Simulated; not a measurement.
# F4N2P2, r2SCAN: a self-consistent calculation at fixed positions

Program: an electronic-structure code (development build), plane waves with its own PAW datasets. The cell is a crystal's, with a point defect. It was generated, and needn't be a real material.

## Input

Lengths are in Å, energies in eV and positions fractional. Keys for the starting density, mixing and convergence are left out.

```yaml
crystal:
  lattice:
    - [4.306997, 2.649174, 0.00038]
    - [4.27072, -2.590578, -0.094894]
    - [0.052858, -0.086065, -4.839293]
  atoms:
    - { symbol: F, position: [0.424527, 0.810176, 0.938073] }
    - { symbol: F, position: [0.57571, 0.164124, 0.412365] }
    - { symbol: "N", position: [0.180617, 0.583248, 0.942511] }
    - { symbol: F, position: [0.81384, 0.420991, 0.454232] }
    - { symbol: P, position: [0.150161, 0.876762, 0.990979] }
    - { symbol: P, position: [0.882818, 0.123825, 0.511347] }
    - { symbol: F, position: [0.894461, 0.085337, 0.803785] }
    - { symbol: "N", position: [0.086217, 0.914965, 0.308592] }
kpoints:
  mp_grid: { grid: [4, 4, 4], shift: [0.0, 0.5, 0.0] }
magnetization:
  spin_polarized: false
scf:
  occupations: { method: fermi_dirac, width: 0.1293 }
  lower_state_search: "off"
hamiltonian:
  pseudopotentials: { kind: paw }
  xc: r2scan
basis:
  ecutwfc: 500
```

## Result

- Free energy: -5514.6726 eV per cell, -689.3341 eV per atom (its zero depends on the PAW datasets)
- Energy extrapolated to zero smearing: -5514.6660 eV per cell
- Valence electrons: 48
- k-points at the start of the run: 32
- Spin: not polarised

Electrons near each atom are the smooth valence density's integral over a sphere (radii in Å: F 0.96, N 1.02, P 1.39). The spheres may overlap, only waves up to 11 Å⁻¹ are summed, and the values aren't ionic charges.

| Atom | Electrons |
|---|---|
| F 1 | 7.10 |
| F 2 | 6.87 |
| N 3 | 5.26 |
| F 4 | 7.02 |
| P 5 | 12.13 |
| P 6 | 12.19 |
| F 7 | 7.17 |
| N 8 | 5.55 |

Long-wave Fourier components of the smooth valence density, as the integral over the cell of the density times exp(-iG·r), in electrons:

| h k l | d, Å | Re | Im |
|---|---|---|---|
| 0 0 1 | 4.836 | -0.81 | 0.84 |
| 1 0 0 | 4.498 | 5.49 | 2.53 |
| 0 1 0 | 4.441 | 8.74 | -0.95 |
| 1 1 0 | 4.288 | 16.5 | -1.24 |
| 0 1 1 | 3.342 | -0.28 | 15.4 |
| 1 0 -1 | 3.326 | -1.06 | -15.6 |
| 1 0 1 | 3.262 | -0.80 | -11.8 |
| 1 1 1 | 3.244 | 2.39 | 1.24 |
| 0 1 -1 | 3.204 | 3.04 | 13.2 |
| 1 1 -1 | 3.173 | -0.43 | -2.98 |
| 1 -1 0 | 2.618 | -11.5 | 1.06 |
| 2 1 0 | 2.524 | 10.1 | 0.68 |
| 1 2 0 | 2.494 | 12.5 | 2.53 |
| 0 0 2 | 2.418 | 7.66 | 17.0 |

This state isn't known to be the ground state.
